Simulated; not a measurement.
# B3N6LiSr4, r2SCAN: a self-consistent calculation at fixed positions

Program: an electronic-structure code (development build), plane waves with its own PAW datasets. The cell is strained, with displaced atoms. It was generated, and needn't be a real material.

## Input

Lengths are in Å, energies in eV and positions fractional. Keys for the starting density, mixing and convergence are left out.

```yaml
crystal:
  lattice:
    - [-3.444119, 3.518004, 3.528511]
    - [3.649062, -3.709714, 3.925164]
    - [3.505104, 3.7707, -3.720221]
  atoms:
    - { symbol: B, position: [0.013029, 0.508196, 0.508013] }
    - { symbol: B, position: [0.498453, 0.987395, 0.509679] }
    - { symbol: B, position: [0.504038, 0.505707, 0.990899] }
    - { symbol: "N", position: [0.972869, 0.303563, 0.295037] }
    - { symbol: "N", position: [0.306215, 0.986502, 0.297209] }
    - { symbol: "N", position: [0.001821, 0.678148, 0.667712] }
    - { symbol: "N", position: [0.712423, 0.001185, 0.686979] }
    - { symbol: "N", position: [0.298538, 0.308083, 0.99972] }
    - { symbol: "N", position: [0.679664, 0.666249, 0.998246] }
    - { symbol: Li, position: [0.979707, 0.005141, 0.998214] }
    - { symbol: Sr, position: [0.50669, 0.520641, 0.507534] }
    - { symbol: Sr, position: [0.512134, 0.006461, 0.992476] }
    - { symbol: Sr, position: [0.987456, 0.989454, 0.486293] }
    - { symbol: Sr, position: [0.011757, 0.497603, 0.005392] }
kpoints:
  mp_grid: { grid: [4, 4, 4], shift: [0.5, 0.5, 0.5] }
magnetization:
  spin_polarized: false
scf:
  occupations: { method: fermi_dirac, width: 0.0264 }
  lower_state_search: "off"
hamiltonian:
  pseudopotentials: { kind: paw }
  xc: r2scan
basis:
  ecutwfc: 500
```

## Result

- Free energy: -17219.1090 eV per cell, -1229.9364 eV per atom (its zero depends on the PAW datasets)
- Energy extrapolated to zero smearing: -17219.1090 eV per cell
- Valence electrons: 82
- k-points at the start of the run: 32
- Spin: not polarised

Electrons near each atom are the smooth valence density's integral over a sphere (radii in Å: B 1.15, N 1.02, Li 1.40, Sr 1.40). The spheres may overlap, only waves up to 11 Å⁻¹ are summed, and the values aren't ionic charges.

| Atom | Electrons |
|---|---|
| B 1 | 4.83 |
| B 2 | 3.89 |
| B 3 | 4.35 |
| N 4 | 5.12 |
| N 5 | 4.94 |
| N 6 | 5.29 |
| N 7 | 5.13 |
| N 8 | 4.94 |
| N 9 | 5.30 |
| Li 10 | 3.01 |
| Sr 11 | 8.12 |
| Sr 12 | 8.18 |
| Sr 13 | 8.17 |
| Sr 14 | 8.17 |

Long-wave Fourier components of the smooth valence density, as the integral over the cell of the density times exp(-iG·r), in electrons:

| h k l | d, Å | Re | Im |
|---|---|---|---|
| 0 1 -1 | 5.345 | 2.04 | -2.53 |
| 0 1 0 | 5.305 | 2.01 | 1.09 |
| 0 0 1 | 5.149 | 2.88 | -0.36 |
| 1 0 0 | 5.071 | 3.44 | 1.65 |
| 1 -1 0 | 5.051 | 2.07 | 2.32 |
| 1 0 -1 | 5.012 | 1.73 | 0.30 |
| 1 1 -1 | 3.719 | -5.31 | 0.38 |
| 1 -1 1 | 3.640 | -5.97 | 1.35 |
| 1 -1 -1 | 3.572 | -4.79 | -0.16 |
| 0 2 -1 | 3.111 | -9.97 | -0.89 |
| 1 -2 1 | 3.035 | -11.9 | 0.20 |
| 1 1 0 | 3.020 | -8.31 | -0.12 |
| 0 1 -2 | 3.016 | -10.7 | -0.45 |
| 1 1 -2 | 3.009 | -10.8 | 0.12 |

This state isn't known to be the ground state.
